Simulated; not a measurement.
# Pb2Ga4O8In, r2SCAN: a self-consistent calculation at fixed positions

Program: an electronic-structure code (development build), plane waves with its own PAW datasets. The cell is a crystal's, with a point defect. It was generated, and needn't be a real material.

## Input

Lengths are in Å, energies in eV and positions fractional. Keys for the starting density, mixing and convergence are left out.

```yaml
crystal:
  lattice:
    - [-8.863005, -0.148906, -0.116497]
    - [0.070917, 0.057714, 5.569333]
    - [0.117283, 4.934678, 2.836764]
  atoms:
    - { symbol: Pb, position: [0.773558, 0.962749, 0.064156] }
    - { symbol: Pb, position: [0.252739, 0.069799, 0.897395] }
    - { symbol: Ga, position: [0.944091, 0.247032, 0.3567] }
    - { symbol: Ga, position: [0.053776, 0.631011, 0.633142] }
    - { symbol: Ga, position: [0.541692, 0.29648, 0.347991] }
    - { symbol: Ga, position: [0.470295, 0.61986, 0.679039] }
    - { symbol: O, position: [0.931411, 0.618829, 0.360424] }
    - { symbol: O, position: [0.041619, 0.039081, 0.601366] }
    - { symbol: O, position: [0.577294, 0.622052, 0.355902] }
    - { symbol: O, position: [0.430048, 0.986171, 0.644609] }
    - { symbol: O, position: [0.00783, 0.329343, 0.990699] }
    - { symbol: O, position: [0.50803, 0.317673, 0.003567] }
    - { symbol: O, position: [0.758421, 0.114048, 0.366349] }
    - { symbol: O, position: [0.259689, 0.489587, 0.64673] }
    - { symbol: In, position: [0.767325, 0.621541, 0.8189] }
kpoints:
  mp_grid: { grid: [2, 4, 4], shift: [0.5, 0.0, 0.5] }
magnetization:
  spin_polarized: false
scf:
  occupations: { method: cold, width: 0.0414 }
  lower_state_search: "off"
hamiltonian:
  pseudopotentials: { kind: paw }
  xc: r2scan
total_charge: -1
basis:
  ecutwfc: 500
```

## Result

- Free energy: -49152.3792 eV per cell, -3276.8253 eV per atom (its zero depends on the PAW datasets)
- Energy extrapolated to zero smearing: -49152.3786 eV per cell
- Valence electrons: 142
- k-points at the start of the run: 16
- Spin: not polarised

Electrons near each atom are the smooth valence density's integral over a sphere (radii in Å: Pb 1.40, Ga 1.40, O 0.95, In 1.40). The spheres may overlap, only waves up to 11 Å⁻¹ are summed, and the values aren't ionic charges.

| Atom | Electrons |
|---|---|
| Pb 1 | 12.03 |
| Pb 2 | 12.06 |
| Ga 3 | 14.16 |
| Ga 4 | 12.55 |
| Ga 5 | 12.56 |
| Ga 6 | 12.71 |
| O 7 | 5.70 |
| O 8 | 5.93 |
| O 9 | 5.66 |
| O 10 | 5.67 |
| O 11 | 5.68 |
| O 12 | 5.76 |
| O 13 | 5.77 |
| O 14 | 5.76 |
| In 15 | 11.52 |

Long-wave Fourier components of the smooth valence density, as its integral over the cell times exp(-iG·r), in electrons:

| h k l | d, Å | Re | Im |
|---|---|---|---|
| 1 0 0 | 8.857 | 2.61 | 14.1 |
| 0 0 1 | 4.903 | -13.1 | 11.6 |
| 0 1 1 | 4.884 | -11.2 | -14.3 |
| 0 1 0 | 4.800 | -9.15 | -7.77 |
| 2 0 0 | 4.429 | 20.6 | 5.34 |
| 1 0 -1 | 4.351 | -26.9 | 5.69 |
| 1 -1 -1 | 4.349 | 4.36 | -12.3 |
| 1 0 1 | 4.231 | 22.3 | 1.80 |
| 1 -1 0 | 4.230 | 7.70 | -0.54 |
| 1 1 0 | 4.210 | 1.45 | -1.54 |
| 1 1 1 | 4.209 | -3.19 | -16.1 |
| 2 -1 -1 | 3.346 | -21.3 | -1.87 |
| 2 0 -1 | 3.342 | -28.0 | 10.4 |
| 2 -1 0 | 3.264 | -23.7 | 15.2 |

This state isn't known to be the ground state.
